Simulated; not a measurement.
# Ca8As4, PBE: a self-consistent calculation at fixed positions

Program: an electronic-structure code (development build), plane waves with its own PAW datasets. The cell is a slab in vacuum. It was generated, and needn't be a real material.

## Input

Lengths are in Å, energies in eV and positions fractional. Keys for the starting density, mixing and convergence are left out.

```yaml
crystal:
  lattice:
    - [4.519552, 0.0, 0.0]
    - [2.375609, -7.846464, 0.0]
    - [0.0, 0.0, 22.21766765]
  atoms:
    - { symbol: Ca, position: [0.475906, 0.007018, 0.32271987] }
    - { symbol: Ca, position: [0.439762, 0.161668, 0.51970832] }
    - { symbol: Ca, position: [0.961907, 0.084175, 0.4212806] }
    - { symbol: Ca, position: [0.890158, 0.239993, 0.61212329] }
    - { symbol: Ca, position: [0.295601, 0.394663, 0.39213626] }
    - { symbol: Ca, position: [0.258371, 0.545657, 0.58371381] }
    - { symbol: Ca, position: [0.592857, 0.781085, 0.45566792] }
    - { symbol: Ca, position: [0.567362, 0.921033, 0.64347472] }
    - { symbol: As, position: [0.088943, 0.753546, 0.35428993] }
    - { symbol: As, position: [0.027342, 0.918059, 0.55035481] }
    - { symbol: As, position: [0.840126, 0.422548, 0.48878667] }
    - { symbol: As, position: [0.690553, 0.548405, 0.67728013] }
kpoints:
  mp_grid: { grid: [4, 3, 1], shift: [0.0, 0.0, 0.0] }
magnetization:
  spin_polarized: false
scf:
  occupations: { method: fermi_dirac }
hamiltonian:
  pseudopotentials: { kind: paw }
  xc: pbe
basis:
  ecutwfc: 420
```

## Result

- Free energy: -33964.8080 eV per cell, -2830.4007 eV per atom (its zero depends on the PAW datasets)
- Energy extrapolated to zero smearing: -33964.6734 eV per cell
- Valence electrons: 140
- k-points at the start of the run: 7
- Spin: not polarised

Electrons near each atom are the smooth valence density's integral over a sphere (radii in Å: Ca 1.40, As 1.40). The spheres may overlap, only waves up to 11 Å⁻¹ are summed, and the values aren't ionic charges.

| Atom | Electrons |
|---|---|
| Ca 1 | 8.42 |
| Ca 2 | 8.62 |
| Ca 3 | 8.58 |
| Ca 4 | 8.58 |
| Ca 5 | 8.44 |
| Ca 6 | 8.46 |
| Ca 7 | 8.44 |
| Ca 8 | 8.41 |
| As 9 | 14.00 |
| As 10 | 14.16 |
| As 11 | 14.12 |
| As 12 | 13.90 |

Long-wave Fourier components of the smooth valence density, as its integral over the cell times exp(-iG·r), in electrons:

| h k l | d, Å | Re | Im |
|---|---|---|---|
| 0 0 1 | 22.218 | -107 | 3.05 |
| 0 0 2 | 11.109 | 36.2 | -3.32 |
| 0 1 0 | 7.846 | 2.04 | 7.46 |
| 0 0 3 | 7.406 | 15.0 | 1.99 |
| 0 1 1 | 7.399 | 0.58 | -13.7 |
| 0 1 -1 | 7.399 | -6.29 | 11.6 |
| 0 1 2 | 6.409 | -1.18 | -3.86 |
| 0 1 -2 | 6.409 | 8.27 | -18.9 |
| 0 0 4 | 5.554 | -19.3 | -2.43 |
| 0 1 3 | 5.386 | 0.65 | 27.2 |
| 0 1 -3 | 5.386 | -3.66 | 6.09 |
| 0 1 4 | 4.534 | 0.91 | -30.2 |
| 0 1 -4 | 4.534 | -6.24 | 11.3 |
| 0 0 5 | 4.444 | -4.04 | 5.21 |

This state isn't known to be the ground state.
